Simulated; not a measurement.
# Rb2Li2S2, r2SCAN: a self-consistent calculation at fixed positions

Program: an electronic-structure code (development build), plane waves with its own PAW datasets. The cell is a known structure type with other elements put in, at an estimated volume. It was generated, and needn't be a real material.

## Input

Lengths are in Å, energies in eV and positions fractional. Keys for the starting density, mixing and convergence are left out.

```yaml
crystal:
  lattice:
    - [2.740633, 4.746911, 0.0]
    - [-2.740633, 4.746911, 0.0]
    - [0.0, 0.0, 9.001964]
  atoms:
    - { symbol: Rb, position: [0.0, 0.0, 0.0] }
    - { symbol: Rb, position: [0.0, 0.0, 0.5] }
    - { symbol: Li, position: [0.6667, 0.6666, 0.25] }
    - { symbol: Li, position: [0.3334, 0.3333, 0.75] }
    - { symbol: S, position: [0.3333, 0.3334, 0.25] }
    - { symbol: S, position: [0.6666, 0.6667, 0.75] }
kpoints:
  mp_grid: { grid: [4, 4, 2], shift: [0.0, 0.0, 0.0] }
magnetization:
  spin_polarized: false
scf:
  occupations: { method: gaussian, width: 0.0739 }
  lower_state_search: "off"
hamiltonian:
  pseudopotentials: { kind: paw }
  xc: r2scan
basis:
  ecutwfc: 500
```

## Result

- Free energy: -8782.9931 eV per cell, -1463.8322 eV per atom (its zero depends on the PAW datasets)
- Energy extrapolated to zero smearing: -8782.9931 eV per cell
- Valence electrons: 36
- k-points at the start of the run: 14
- Spin: not polarised

Electrons near each atom are the smooth valence density's integral over a sphere (radii in Å: Rb 1.40, Li 1.40, S 1.32). The spheres may overlap, only waves up to 11 Å⁻¹ are summed, and the values aren't ionic charges.

| Atom | Electrons |
|---|---|
| Rb 1 | 7.43 |
| Rb 2 | 7.43 |
| Li 3 | 2.18 |
| Li 4 | 2.18 |
| S 5 | 5.10 |
| S 6 | 5.10 |

Long-wave Fourier components of the smooth valence density, as the integral over the cell of the density times exp(-iG·r), in electrons:

| h k l | d, Å | Re | Im |
|---|---|---|---|
| 1 0 0 | 4.747 | 5.71 | 0.00 |
| 0 1 0 | 4.747 | 5.71 | 0.00 |
| 1 1 0 | 4.747 | 5.71 | 0.00 |
| 0 0 2 | 4.501 | -0.95 | 0.00 |
| 1 0 1 | 4.199 | -3.81 | 0.00 |
| 1 0 -1 | 4.199 | 3.81 | 0.00 |
| 0 1 1 | 4.199 | -3.81 | 0.00 |
| 0 1 -1 | 4.199 | 3.81 | 0.00 |
| 1 1 1 | 4.199 | 3.81 | 0.00 |
| 1 1 -1 | 4.199 | -3.81 | 0.00 |
| 1 0 2 | 3.266 | 14.1 | 0.00 |
| 1 0 -2 | 3.266 | 14.1 | 0.00 |
| 0 1 2 | 3.266 | 14.1 | 0.00 |
| 0 1 -2 | 3.266 | 14.1 | 0.00 |

This state isn't known to be the ground state.
